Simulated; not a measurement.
# Se8Mg2Sc4, r2SCAN: a self-consistent calculation at fixed positions

Program: an electronic-structure code (development build), plane waves with its own PAW datasets. The cell is a slab in vacuum. It was generated, and needn't be a real material.

## Input

Lengths are in Å, energies in eV and positions fractional. Keys for the starting density, mixing and convergence are left out.

```yaml
crystal:
  lattice:
    - [7.986164, 0.0, 0.0]
    - [-0.763725, 10.859144, 0.0]
    - [0.0, 0.0, 19.17789675]
  atoms:
    - { symbol: Se, position: [0.887316, 0.491212, 0.44809398] }
    - { symbol: Se, position: [0.142927, 0.231428, 0.55390464] }
    - { symbol: Se, position: [0.637831, 0.209136, 0.55678143] }
    - { symbol: Se, position: [0.393399, 0.979192, 0.44909359] }
    - { symbol: Se, position: [0.134591, 0.708467, 0.54789881] }
    - { symbol: Se, position: [0.852808, 0.984521, 0.44903551] }
    - { symbol: Se, position: [0.355614, 0.493744, 0.44643854] }
    - { symbol: Se, position: [0.635252, 0.732988, 0.53825065] }
    - { symbol: Mg, position: [0.127962, 0.111546, 0.45210823] }
    - { symbol: Mg, position: [0.622654, 0.35563, 0.44747275] }
    - { symbol: Sc, position: [0.367208, 0.729333, 0.44321857] }
    - { symbol: Sc, position: [0.639976, 0.97333, 0.54558752] }
    - { symbol: Sc, position: [0.133776, 0.470427, 0.55148893] }
    - { symbol: Sc, position: [0.877446, 0.738137, 0.4490226] }
kpoints:
  mp_grid: { grid: [3, 2, 1], shift: [0.5, 0.5, 0.0] }
magnetization:
  spin_polarized: false
scf:
  occupations: { method: fermi_dirac }
  lower_state_search: "off"
hamiltonian:
  pseudopotentials: { kind: paw }
  xc: r2scan
efield:
  axis: 3
  dipole_correction: true
  amplitude: 0.115
basis:
  ecutwfc: 500
```

## Result

- Free energy: -56254.5714 eV per cell, -4018.1837 eV per atom (its zero depends on the PAW datasets)
- Energy extrapolated to zero smearing: -56254.5286 eV per cell
- Valence electrons: 192
- k-points at the start of the run: 3
- Spin: not polarised

Electrons near each atom are the smooth valence density's integral over a sphere (radii in Å: Se 1.40, Mg 1.40, Sc 1.40). The spheres may overlap, only waves up to 11 Å⁻¹ are summed, and the values aren't ionic charges.

| Atom | Electrons |
|---|---|
| Se 1 | 15.09 |
| Se 2 | 15.05 |
| Se 3 | 14.98 |
| Se 4 | 15.07 |
| Se 5 | 15.06 |
| Se 6 | 15.16 |
| Se 7 | 15.11 |
| Se 8 | 15.10 |
| Mg 9 | 8.96 |
| Mg 10 | 8.79 |
| Sc 11 | 9.37 |
| Sc 12 | 9.50 |
| Sc 13 | 9.37 |
| Sc 14 | 9.38 |

Long-wave Fourier components of the smooth valence density, as its integral over the cell times exp(-iG·r), in electrons:

| h k l | d, Å | Re | Im |
|---|---|---|---|
| 0 0 1 | 19.178 | -180 | -7.74 |
| 0 1 0 | 10.859 | -0.63 | 8.36 |
| 0 0 2 | 9.589 | 147 | 13.9 |
| 0 1 1 | 9.450 | 5.93 | -7.47 |
| 0 1 -1 | 9.450 | -5.08 | -9.32 |
| 1 0 0 | 7.966 | -0.39 | -0.03 |
| 1 0 1 | 7.357 | 0.91 | 0.92 |
| 1 0 -1 | 7.357 | -0.17 | -1.38 |
| 0 1 2 | 7.188 | -9.30 | 6.94 |
| 0 1 -2 | 7.188 | 9.58 | 10.0 |
| 1 -1 0 | 6.650 | -8.45 | 15.0 |
| 0 0 3 | 6.393 | -99.8 | -17.5 |
| 1 -1 1 | 6.283 | 1.76 | -18.9 |
| 1 -1 -1 | 6.283 | 13.4 | -9.49 |

This state isn't known to be the ground state.
